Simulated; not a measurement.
# PdRb2Br6Pb, r2SCAN: a self-consistent calculation at fixed positions

Program: an electronic-structure code (development build), plane waves with its own PAW datasets. The cell is a crystal's, with a point defect. It was generated, and needn't be a real material.

## Input

Lengths are in Å, energies in eV and positions fractional. Keys for the starting density, mixing and convergence are left out.

```yaml
crystal:
  lattice:
    - [0.08191, 4.972475, 4.904119]
    - [5.20206, 0.161135, 4.824894]
    - [5.403445, 5.094635, -0.04025]
  atoms:
    - { symbol: Pd, position: [0.038701, 0.997182, 0.956443] }
    - { symbol: Rb, position: [0.26725, 0.248691, 0.293148] }
    - { symbol: Rb, position: [0.766665, 0.753201, 0.728146] }
    - { symbol: Br, position: [0.726557, 0.273654, 0.247867] }
    - { symbol: Br, position: [0.261043, 0.717522, 0.28639] }
    - { symbol: Br, position: [0.230544, 0.747204, 0.745692] }
    - { symbol: Br, position: [0.712085, 0.269405, 0.730326] }
    - { symbol: Br, position: [0.264976, 0.264887, 0.738182] }
    - { symbol: Br, position: [0.760508, 0.757361, 0.262898] }
    - { symbol: Pb, position: [0.510403, 0.497448, 0.453985] }
kpoints:
  mp_grid: { grid: [3, 3, 3], shift: [0.0, 0.5, 0.5] }
magnetization:
  spin_polarized: false
scf:
  occupations: { method: fermi_dirac, width: 0.026 }
  lower_state_search: "off"
hamiltonian:
  pseudopotentials: { kind: paw }
  xc: r2scan
basis:
  ecutwfc: 500
```

## Result

- Free energy: -42221.9455 eV per cell, -4222.1945 eV per atom (its zero depends on the PAW datasets)
- Energy extrapolated to zero smearing: -42221.9436 eV per cell
- Valence electrons: 92
- k-points at the start of the run: 14
- Spin: not polarised

Electrons near each atom are the smooth valence density's integral over a sphere (radii in Å: Pd 1.40, Rb 1.40, Br 1.40, Pb 1.40). The spheres may overlap, only waves up to 11 Å⁻¹ are summed, and the values aren't ionic charges.

| Atom | Electrons |
|---|---|
| Pd 1 | 17.40 |
| Rb 2 | 7.48 |
| Rb 3 | 7.47 |
| Br 4 | 6.43 |
| Br 5 | 6.72 |
| Br 6 | 6.29 |
| Br 7 | 6.32 |
| Br 8 | 6.48 |
| Br 9 | 6.29 |
| Pb 10 | 13.04 |

Long-wave Fourier components of the smooth valence density, as its integral over the cell times exp(-iG·r), in electrons:

| h k l | d, Å | Re | Im |
|---|---|---|---|
| 0 0 1 | 5.934 | -1.40 | 1.54 |
| 1 1 1 | 5.876 | 5.19 | -2.52 |
| 1 0 0 | 5.757 | 2.08 | -3.28 |
| 0 1 0 | 5.637 | 1.78 | 0.14 |
| 0 1 1 | 5.254 | 22.8 | 8.26 |
| 1 0 1 | 4.947 | 23.8 | 5.42 |
| 1 1 0 | 4.883 | 22.7 | 1.00 |
| 1 1 2 | 3.706 | 22.2 | 4.13 |
| 1 0 -1 | 3.621 | 22.0 | -9.31 |
| 1 2 1 | 3.535 | 23.7 | 3.52 |
| 1 -1 0 | 3.506 | 24.1 | -6.89 |
| 2 1 1 | 3.491 | 23.5 | -1.55 |
| 0 1 -1 | 3.460 | 23.4 | -5.77 |
| 0 1 2 | 3.198 | 5.82 | 1.77 |

This state isn't known to be the ground state.
